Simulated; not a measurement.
# In4Pt8Ag2, r2SCAN: a self-consistent calculation at fixed positions

Program: an electronic-structure code (development build), plane waves with its own PAW datasets. The cell is a known structure type with other elements put in, at an estimated volume. It was generated, and needn't be a real material.

## Input

Lengths are in Å, energies in eV and positions fractional. Keys for the starting density, mixing and convergence are left out.

```yaml
crystal:
  lattice:
    - [0.0, 4.905816, 4.905816]
    - [4.905816, 0.0, 4.905816]
    - [4.905816, 4.905816, 0.0]
  atoms:
    - { symbol: In, position: [0.625, 0.625, 0.625] }
    - { symbol: In, position: [0.125, 0.625, 0.625] }
    - { symbol: In, position: [0.625, 0.625, 0.125] }
    - { symbol: In, position: [0.625, 0.125, 0.625] }
    - { symbol: Pt, position: [0.865, 0.865, 0.865] }
    - { symbol: Pt, position: [0.845, 0.385, 0.385] }
    - { symbol: Pt, position: [0.865, 0.865, 0.405] }
    - { symbol: Pt, position: [0.385, 0.845, 0.385] }
    - { symbol: Pt, position: [0.405, 0.865, 0.865] }
    - { symbol: Pt, position: [0.385, 0.385, 0.385] }
    - { symbol: Pt, position: [0.865, 0.405, 0.865] }
    - { symbol: Pt, position: [0.385, 0.385, 0.845] }
    - { symbol: Ag, position: [0.0, 0.0, 0.0] }
    - { symbol: Ag, position: [0.25, 0.25, 0.25] }
kpoints:
  mp_grid: { grid: [3, 3, 3], shift: [0.0, 0.0, 0.0] }
magnetization:
  spin_polarized: false
scf:
  occupations: { method: fermi_dirac }
  lower_state_search: "off"
hamiltonian:
  pseudopotentials: { kind: paw }
  xc: r2scan
basis:
  ecutwfc: 500
```

## Result

- Free energy: -137928.6307 eV per cell, -9852.0450 eV per atom (its zero depends on the PAW datasets)
- Energy extrapolated to zero smearing: -137928.5607 eV per cell
- Valence electrons: 234
- k-points at the start of the run: 4
- Spin: not polarised

Electrons near each atom are the smooth valence density's integral over a sphere (radii in Å: In 1.40, Pt 1.40, Ag 1.40). The spheres may overlap, only waves up to 11 Å⁻¹ are summed, and the values aren't ionic charges.

| Atom | Electrons |
|---|---|
| In 1 | 12.81 |
| In 2 | 12.81 |
| In 3 | 12.81 |
| In 4 | 12.81 |
| Pt 5 | 17.57 |
| Pt 6 | 17.57 |
| Pt 7 | 17.57 |
| Pt 8 | 17.57 |
| Pt 9 | 17.57 |
| Pt 10 | 17.57 |
| Pt 11 | 17.57 |
| Pt 12 | 17.57 |
| Ag 13 | 19.01 |
| Ag 14 | 19.01 |

Long-wave Fourier components of the smooth valence density, as its integral over the cell times exp(-iG·r), in electrons:

| h k l | d, Å | Re | Im |
|---|---|---|---|
| 0 1 0 | 5.665 | -6.92 | 6.92 |
| 1 0 0 | 5.665 | -6.92 | 6.92 |
| 1 1 1 | 5.665 | -6.92 | -6.92 |
| 0 0 1 | 5.665 | -6.92 | 6.92 |
| 1 -1 0 | 3.469 | 29.1 | 0.00 |
| 0 1 -1 | 3.469 | 29.1 | 0.00 |
| 1 0 -1 | 3.469 | 29.1 | 0.00 |
| 1 2 1 | 3.469 | 29.1 | 0.00 |
| 2 1 1 | 3.469 | 29.1 | 0.00 |
| 1 1 2 | 3.469 | 29.1 | 0.00 |
| 0 2 1 | 2.958 | 21.0 | 21.0 |
| 1 2 0 | 2.958 | 21.0 | 21.0 |
| 1 2 2 | 2.958 | 21.0 | -21.0 |
| 1 -1 1 | 2.958 | 21.0 | -21.0 |

This state isn't known to be the ground state.
